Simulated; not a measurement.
# Pr2Cu2Si2, r2SCAN: a self-consistent calculation at fixed positions

Program: an electronic-structure code (development build), plane waves with its own PAW datasets. The cell is a slab in vacuum. It was generated, and needn't be a real material.

## Input

Lengths are in Å, energies in eV and positions fractional. Keys for the starting density, mixing and convergence are left out.

```yaml
crystal:
  lattice:
    - [4.250051, 0.0, 0.0]
    - [-0.014065, 7.940285, 0.0]
    - [0.0, 0.0, 11.153461]
  atoms:
    - { symbol: Pr, position: [0.919427, 0.003813, 0.05464] }
    - { symbol: Pr, position: [0.908166, 0.500914, 0.058545] }
    - { symbol: Cu, position: [0.402528, 0.236773, 0.166718] }
    - { symbol: Cu, position: [0.919058, 0.730429, 0.276662] }
    - { symbol: Si, position: [0.403615, 0.737831, 0.168942] }
    - { symbol: Si, position: [0.897532, 0.229666, 0.285173] }
kpoints:
  mp_grid: { grid: [4, 3, 1], shift: [0.0, 0.0, 0.0] }
magnetization:
  spin_polarized: false
scf:
  occupations: { method: fermi_dirac }
  lower_state_search: standard
hamiltonian:
  pseudopotentials: { kind: paw }
  xc: r2scan
basis:
  ecutwfc: 500
```

## Result

- Free energy: -28430.8396 eV per cell, -4738.4733 eV per atom (its zero depends on the PAW datasets)
- Energy extrapolated to zero smearing: -28430.4326 eV per cell
- Valence electrons: 72
- k-points at the start of the run: 7
- Spin: not polarised

Electrons near each atom are the smooth valence density's integral over a sphere (radii in Å: Pr 1.40, Cu 1.40, Si 1.40). The spheres may overlap, only waves up to 11 Å⁻¹ are summed, and the values aren't ionic charges.

| Atom | Electrons |
|---|---|
| Pr 1 | 10.35 |
| Pr 2 | 10.34 |
| Cu 3 | 18.41 |
| Cu 4 | 18.28 |
| Si 5 | 3.17 |
| Si 6 | 2.91 |

Long-wave Fourier components of the smooth valence density, as the integral over the cell of the density times exp(-iG·r), in electrons:

| h k l | d, Å | Re | Im |
|---|---|---|---|
| 0 0 1 | 11.153 | 29.6 | -49.9 |
| 0 1 0 | 7.940 | -0.56 | -0.33 |
| 0 1 1 | 6.468 | 2.67 | -8.82 |
| 0 1 -1 | 6.468 | -0.71 | -10.7 |
| 0 0 2 | 5.577 | -14.4 | -23.8 |
| 0 1 2 | 4.564 | -15.7 | -7.95 |
| 0 1 -2 | 4.564 | 18.3 | -5.41 |
| 1 0 0 | 4.250 | 14.3 | 6.69 |
| 1 0 1 | 3.971 | 4.71 | -6.64 |
| 1 0 -1 | 3.971 | -0.55 | 7.73 |
| 0 2 0 | 3.970 | -20.3 | -7.87 |
| 1 -1 0 | 3.750 | 12.4 | -25.6 |
| 1 1 0 | 3.744 | -16.8 | 21.7 |
| 0 2 1 | 3.740 | 0.45 | 25.4 |

This state isn't known to be the ground state. Spin polarisation was switched off, and a magnetic state may lie much lower.
